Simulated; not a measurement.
# Sm4As4Te4, PBE: a self-consistent calculation at fixed positions

Program: an electronic-structure code (development build), plane waves with its own PAW datasets. The cell is strained, with displaced atoms. It was generated, and needn't be a real material.

## Input

Lengths are in Å, energies in eV and positions fractional. Keys for the starting density, mixing and convergence are left out.

```yaml
crystal:
  lattice:
    - [7.759969, 0.321869, 0.006832]
    - [0.172473, 4.086074, 0.019692]
    - [0.008961, 0.048197, 10.398812]
  atoms:
    - { symbol: Sm, position: [0.226649, 0.24022, 0.338466] }
    - { symbol: Sm, position: [0.256096, 0.717378, 0.83179] }
    - { symbol: Sm, position: [0.709863, 0.236864, 0.159798] }
    - { symbol: Sm, position: [0.74284, 0.786773, 0.656163] }
    - { symbol: As, position: [0.078055, 0.296001, 0.043992] }
    - { symbol: As, position: [0.414572, 0.729842, 0.540592] }
    - { symbol: As, position: [0.57075, 0.255101, 0.43528] }
    - { symbol: As, position: [0.900565, 0.719754, 0.93671] }
    - { symbol: Te, position: [0.07467, 0.239229, 0.622652] }
    - { symbol: Te, position: [0.424522, 0.792693, 0.135131] }
    - { symbol: Te, position: [0.609425, 0.235527, 0.865993] }
    - { symbol: Te, position: [0.903218, 0.711561, 0.370666] }
kpoints:
  mp_grid: { grid: [3, 5, 2], shift: [0.0, 0.0, 0.0] }
magnetization:
  spin_polarized: false
scf:
  occupations: { method: fermi_dirac }
  lower_state_search: "off"
hamiltonian:
  pseudopotentials: { kind: paw }
  xc: pbe
basis:
  ecutwfc: 420
```

## Result

- Free energy: -80316.5442 eV per cell, -6693.0454 eV per atom (its zero depends on the PAW datasets)
- Energy extrapolated to zero smearing: -80314.9432 eV per cell
- Valence electrons: 188
- k-points at the start of the run: 16
- Spin: not polarised

Electrons near each atom are the smooth valence density's integral over a sphere (radii in Å: Sm 1.40, As 1.40, Te 1.40). The spheres may overlap, only waves up to 11 Å⁻¹ are summed, and the values aren't ionic charges.

| Atom | Electrons |
|---|---|
| Sm 1 | 13.68 |
| Sm 2 | 13.62 |
| Sm 3 | 13.69 |
| Sm 4 | 13.69 |
| As 5 | 13.96 |
| As 6 | 14.02 |
| As 7 | 14.02 |
| As 8 | 13.99 |
| Te 9 | 14.14 |
| Te 10 | 14.20 |
| Te 11 | 14.18 |
| Te 12 | 14.14 |

Long-wave Fourier components of the smooth valence density, as its integral over the cell times exp(-iG·r), in electrons:

| h k l | d, Å | Re | Im |
|---|---|---|---|
| 0 0 1 | 10.399 | -2.06 | -0.82 |
| 1 0 0 | 7.739 | -2.86 | 4.50 |
| 1 0 1 | 6.212 | 7.32 | 7.91 |
| 1 0 -1 | 6.205 | 10.8 | -1.57 |
| 0 0 2 | 5.199 | 14.5 | 4.48 |
| 1 0 2 | 4.318 | 2.57 | 2.65 |
| 1 0 -2 | 4.314 | 2.38 | -3.89 |
| 0 1 0 | 4.075 | -3.45 | -0.97 |
| 2 0 0 | 3.870 | 1.86 | -6.30 |
| 0 1 1 | 3.806 | -19.5 | -1.47 |
| 0 1 -1 | 3.782 | 16.0 | -0.86 |
| 1 1 0 | 3.737 | -8.59 | 1.22 |
| 2 0 1 | 3.628 | 6.22 | -7.62 |
| 2 0 -1 | 3.625 | -12.1 | 1.77 |

This state isn't known to be the ground state.
